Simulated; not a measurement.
# K2Mg2F6, a composed functional: a self-consistent calculation at fixed positions

Program: an electronic-structure code (development build), plane waves with its own PAW datasets. The cell is strained, with displaced atoms. It was generated, and needn't be a real material.

## Input

Lengths are in Å, energies in eV and positions fractional. Keys for the starting density, mixing and convergence are left out.

```yaml
crystal:
  lattice:
    - [7.929195, -0.028493, -0.039587]
    - [-0.014246, 4.121274, -0.022602]
    - [-0.019794, -0.022602, 4.071649]
  atoms:
    - { symbol: K, position: [0.246389, 0.499268, 0.499984] }
    - { symbol: K, position: [0.752022, 0.488629, 0.5137] }
    - { symbol: Mg, position: [0.992223, 0.989611, 0.98676] }
    - { symbol: Mg, position: [0.492908, 0.016818, 0.001504] }
    - { symbol: F, position: [0.243704, 0.00118, 0.994799] }
    - { symbol: F, position: [0.754649, 0.012939, 0.999393] }
    - { symbol: F, position: [0.998255, 0.498957, 0.985901] }
    - { symbol: F, position: [0.503904, 0.48216, 0.993141] }
    - { symbol: F, position: [0.9995, 0.985897, 0.496237] }
    - { symbol: F, position: [0.502636, 0.005353, 0.504077] }
kpoints:
  mp_grid: { grid: [3, 5, 5], shift: [0.0, 0.0, 0.5] }
magnetization:
  spin_polarized: false
scf:
  occupations: { method: methfessel_paxton, width: 0.2371 }
  lower_state_search: "off"
hamiltonian:
  pseudopotentials: { kind: paw }
  xc: { exchange: { rpbe: 0.29, b88: 0.71 }, correlation: lda }
basis:
  ecutwfc: 420
```

## Result

- Free energy: -11935.3902 eV per cell, -1193.5390 eV per atom (its zero depends on the PAW datasets)
- Energy extrapolated to zero smearing: -11935.3902 eV per cell
- Valence electrons: 80
- k-points at the start of the run: 38
- Spin: not polarised

Electrons near each atom are the smooth valence density's integral over a sphere (radii in Å: K 1.40, Mg 1.40, F 0.96). The spheres may overlap, only waves up to 11 Å⁻¹ are summed, and the values aren't ionic charges.

| Atom | Electrons |
|---|---|
| K 1 | 7.85 |
| K 2 | 7.86 |
| Mg 3 | 9.80 |
| Mg 4 | 9.64 |
| F 5 | 6.79 |
| F 6 | 6.79 |
| F 7 | 6.77 |
| F 8 | 6.78 |
| F 9 | 6.78 |
| F 10 | 6.77 |

Long-wave Fourier components of the smooth valence density, as its integral over the cell times exp(-iG·r), in electrons:

| h k l | d, Å | Re | Im |
|---|---|---|---|
| 1 0 0 | 7.929 | 0.77 | 0.44 |
| 0 1 0 | 4.121 | 15.6 | -1.78 |
| 0 0 1 | 4.071 | 15.6 | 2.20 |
| 2 0 0 | 3.964 | 15.6 | 0.88 |
| 1 -1 0 | 3.667 | -0.62 | -2.75 |
| 1 1 0 | 3.646 | 0.99 | 2.62 |
| 1 0 -1 | 3.636 | 0.56 | -0.54 |
| 1 0 1 | 3.607 | -0.20 | 0.85 |
| 0 1 -1 | 2.913 | 12.8 | -0.95 |
| 0 1 1 | 2.880 | 12.8 | -1.77 |
| 2 -1 0 | 2.867 | 12.6 | 1.07 |
| 2 0 -1 | 2.854 | 12.6 | 0.66 |
| 2 1 0 | 2.847 | 12.6 | 1.50 |
| 2 0 1 | 2.826 | 12.5 | 1.91 |

This state isn't known to be the ground state.
